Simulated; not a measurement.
# Cu4Tm3Ge4, a composed functional: a self-consistent calculation at fixed positions

Program: an electronic-structure code (development build), plane waves with its own PAW datasets. The cell is strained, with displaced atoms. It was generated, and needn't be a real material.

## Input

Lengths are in Å, energies in eV and positions fractional. Keys for the starting density, mixing and convergence are left out.

```yaml
crystal:
  lattice:
    - [-0.000539, -0.000662, 4.147271]
    - [-0.000692, -6.614943, 0.001057]
    - [6.885855, 3.308523, -2.07506]
  atoms:
    - { symbol: Cu, position: [0.351446, 0.138512, 0.665799] }
    - { symbol: Cu, position: [0.673501, 0.858396, 0.334082] }
    - { symbol: Cu, position: [0.339115, 0.518575, 0.666803] }
    - { symbol: Cu, position: [0.664385, 0.486224, 0.344452] }
    - { symbol: Tm, position: [0.137646, 0.119648, 0.25734] }
    - { symbol: Tm, position: [0.864429, 0.877091, 0.733984] }
    - { symbol: Ge, position: [0.491686, 0.803854, 0.996273] }
    - { symbol: Ge, position: [0.493368, 0.194948, 0.000601] }
    - { symbol: Ge, position: [0.22675, 0.706593, 0.42663] }
    - { symbol: Ge, position: [0.795979, 0.292072, 0.574699] }
    - { symbol: Tm, position: [0.016349, 0.499929, 0.998256] }
kpoints:
  mp_grid: { grid: [5, 3, 3], shift: [0.0, 0.0, 0.5] }
magnetization:
  spin_polarized: false
scf:
  occupations: { method: fermi_dirac }
  lower_state_search: "off"
hamiltonian:
  pseudopotentials: { kind: paw }
  xc:
    exchange: { pbe: { weight: 1.0, kappa: 1.269, mu: 0.1817 } }
    correlation: lda
basis:
  ecutwfc: 420
```

## Result

- Free energy: -82684.6578 eV per cell, -7516.7871 eV per atom (its zero depends on the PAW datasets)
- Energy extrapolated to zero smearing: -82684.0841 eV per cell
- Valence electrons: 201
- k-points at the start of the run: 23
- Spin: not polarised

Electrons near each atom are the smooth valence density's integral over a sphere (radii in Å: Cu 1.40, Tm 1.40, Ge 1.40). The spheres may overlap, only waves up to 11 Å⁻¹ are summed, and the values aren't ionic charges.

| Atom | Electrons |
|---|---|
| Cu 1 | 18.77 |
| Cu 2 | 18.74 |
| Cu 3 | 18.79 |
| Cu 4 | 18.80 |
| Tm 5 | 21.01 |
| Tm 6 | 21.00 |
| Ge 7 | 13.28 |
| Ge 8 | 13.25 |
| Ge 9 | 13.28 |
| Ge 10 | 13.27 |
| Tm 11 | 20.96 |

Long-wave Fourier components of the smooth valence density, as the integral over the cell of the density times exp(-iG·r), in electrons:

| h k l | d, Å | Re | Im |
|---|---|---|---|
| 0 0 1 | 6.885 | -16.4 | 1.17 |
| 0 1 -1 | 5.963 | -3.78 | -0.21 |
| 0 1 0 | 5.962 | -1.67 | 1.05 |
| 1 0 -1 | 3.971 | -2.76 | -3.31 |
| 1 0 0 | 3.971 | -9.86 | -1.88 |
| 0 1 -2 | 3.772 | -2.90 | 2.43 |
| 0 1 1 | 3.771 | 2.69 | -1.70 |
| 1 1 -1 | 3.514 | 11.9 | 1.45 |
| 1 -1 0 | 3.513 | 12.0 | 1.68 |
| 0 0 2 | 3.443 | -11.8 | -0.21 |
| 0 2 -1 | 3.308 | 10.5 | -0.65 |
| 1 1 -2 | 3.131 | -19.6 | -1.67 |
| 1 1 0 | 3.130 | -18.1 | 1.69 |
| 1 -1 -1 | 3.130 | -17.6 | 3.57 |

This state isn't known to be the ground state. Spin polarisation was switched off, and a magnetic state may lie much lower.
